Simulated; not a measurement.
# Re2F2O2, PBE: a self-consistent calculation at fixed positions

Program: an electronic-structure code (development build), plane waves with its own PAW datasets. The cell is a known structure type with other elements put in, then strained and with its atoms displaced. It was generated, and needn't be a real material.

## Input

Lengths are in Å, energies in eV and positions fractional. Keys for the starting density, mixing and convergence are left out.

```yaml
crystal:
  lattice:
    - [3.417049, -0.006513, 0.032461]
    - [-1.714165, 2.95773, -0.016774]
    - [-1.656573, 0.987041, 5.69398]
  atoms:
    - { symbol: Re, position: [0.272312, 0.720943, 0.729616] }
    - { symbol: Re, position: [0.794167, 0.207622, 0.299356] }
    - { symbol: F, position: [0.334413, 0.60277, 0.128994] }
    - { symbol: F, position: [0.677112, 0.438682, 0.884031] }
    - { symbol: O, position: [0.1618, 0.919776, 0.367433] }
    - { symbol: O, position: [0.922335, 0.044739, 0.660347] }
kpoints:
  mp_grid: { grid: [6, 6, 3], shift: [0.0, 0.0, 0.0] }
magnetization:
  spin_polarized: false
scf:
  occupations: { method: fermi_dirac }
  lower_state_search: "off"
hamiltonian:
  pseudopotentials: { kind: paw }
  xc: pbe
basis:
  ecutwfc: 420
```

## Result

- Free energy: -24478.4350 eV per cell, -4079.7392 eV per atom (its zero depends on the PAW datasets)
- Energy extrapolated to zero smearing: -24478.3805 eV per cell
- Valence electrons: 56
- k-points at the start of the run: 56
- Spin: not polarised

Electrons near each atom are the smooth valence density's integral over a sphere (radii in Å: Re 1.40, F 0.96, O 0.95). The spheres may overlap, only waves up to 11 Å⁻¹ are summed, and the values aren't ionic charges.

| Atom | Electrons |
|---|---|
| Re 1 | 14.27 |
| Re 2 | 14.27 |
| F 3 | 6.82 |
| F 4 | 6.85 |
| O 5 | 5.93 |
| O 6 | 5.91 |

Long-wave Fourier components of the smooth valence density, as its integral over the cell times exp(-iG·r), in electrons:

| h k l | d, Å | Re | Im |
|---|---|---|---|
| 0 0 1 | 5.710 | -2.76 | 0.70 |
| 1 0 0 | 2.918 | 2.19 | -1.69 |
| 0 1 0 | 2.912 | -0.53 | 2.25 |
| 1 -1 -1 | 2.911 | -1.89 | -2.77 |
| 0 0 2 | 2.855 | -15.7 | 2.90 |
| 1 -1 0 | 2.814 | -10.8 | 5.12 |
| 0 1 1 | 2.793 | -19.7 | -1.55 |
| 1 0 -1 | 2.778 | -11.2 | 1.63 |
| 1 0 1 | 2.450 | -4.17 | -0.42 |
| 0 1 -1 | 2.432 | -3.64 | 3.42 |
| 1 -1 -2 | 2.418 | -4.80 | -3.20 |
| 1 -1 1 | 2.260 | 3.17 | 1.47 |
| 0 1 2 | 2.237 | 4.10 | -0.39 |
| 1 0 -2 | 2.219 | 5.79 | 0.77 |

This state isn't known to be the ground state.
